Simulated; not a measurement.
# K4ZnAs2, r2SCAN: a self-consistent calculation at fixed positions

Program: an electronic-structure code (development build), plane waves with its own PAW datasets. The cell is a slab in vacuum. It was generated, and needn't be a real material.

## Input

Lengths are in Å, energies in eV and positions fractional. Keys for the starting density, mixing and convergence are left out.

```yaml
crystal:
  lattice:
    - [5.80054, 0.0, 0.0]
    - [2.681331, 5.030906, 0.0]
    - [0.0, 0.0, 23.9506045]
  atoms:
    - { symbol: K, position: [0.796612, 0.829135, 0.3548971] }
    - { symbol: K, position: [0.572999, 0.439905, 0.6451029] }
    - { symbol: K, position: [0.877864, 0.832509, 0.56612466] }
    - { symbol: K, position: [0.44888, 0.497666, 0.44534179] }
    - { symbol: Zn, position: [0.165258, 0.190094, 0.49238682] }
    - { symbol: As, position: [0.172384, 0.101607, 0.59614425] }
    - { symbol: As, position: [0.223885, 0.109191, 0.40163257] }
kpoints:
  mp_grid: { grid: [4, 4, 1], shift: [0.5, 0.5, 0.0] }
magnetization:
  spin_polarized: false
scf:
  occupations: { method: methfessel_paxton, width: 0.1182 }
  lower_state_search: "off"
hamiltonian:
  pseudopotentials: { kind: paw }
  xc: r2scan
efield:
  axis: 3
  dipole_correction: true
  amplitude: -0.105
basis:
  ecutwfc: 500
```

## Result

- Free energy: -19227.2891 eV per cell, -2746.7556 eV per atom (its zero depends on the PAW datasets)
- Energy extrapolated to zero smearing: -19227.2891 eV per cell
- Valence electrons: 78
- k-points at the start of the run: 8
- Spin: not polarised

Electrons near each atom are the smooth valence density's integral over a sphere (radii in Å: K 1.40, Zn 1.40, As 1.40). The spheres may overlap, only waves up to 11 Å⁻¹ are summed, and the values aren't ionic charges.

| Atom | Electrons |
|---|---|
| K 1 | 7.82 |
| K 2 | 7.82 |
| K 3 | 7.87 |
| K 4 | 7.85 |
| Zn 5 | 11.31 |
| As 6 | 13.96 |
| As 7 | 14.10 |

Long-wave Fourier components of the smooth valence density, as its integral over the cell times exp(-iG·r), in electrons:

| h k l | d, Å | Re | Im |
|---|---|---|---|
| 0 0 1 | 23.951 | -63.8 | -0.11 |
| 0 0 2 | 11.975 | 29.9 | 0.33 |
| 0 0 3 | 7.984 | 4.38 | -0.71 |
| 0 0 4 | 5.988 | -22.9 | 1.34 |
| 1 0 0 | 5.119 | 7.81 | -21.3 |
| 0 1 0 | 5.031 | 17.8 | -16.4 |
| 1 0 1 | 5.006 | -9.04 | 20.4 |
| 1 0 -1 | 5.006 | -6.61 | 20.9 |
| 1 1 0 | 4.930 | -8.04 | -19.1 |
| 0 1 1 | 4.923 | -11.8 | 11.2 |
| 0 1 -1 | 4.923 | -18.8 | 19.2 |
| 1 1 1 | 4.829 | 10.1 | 26.1 |
| 1 1 -1 | 4.829 | 4.70 | 7.75 |
| 0 0 5 | 4.790 | 22.4 | -2.30 |

This state isn't known to be the ground state.
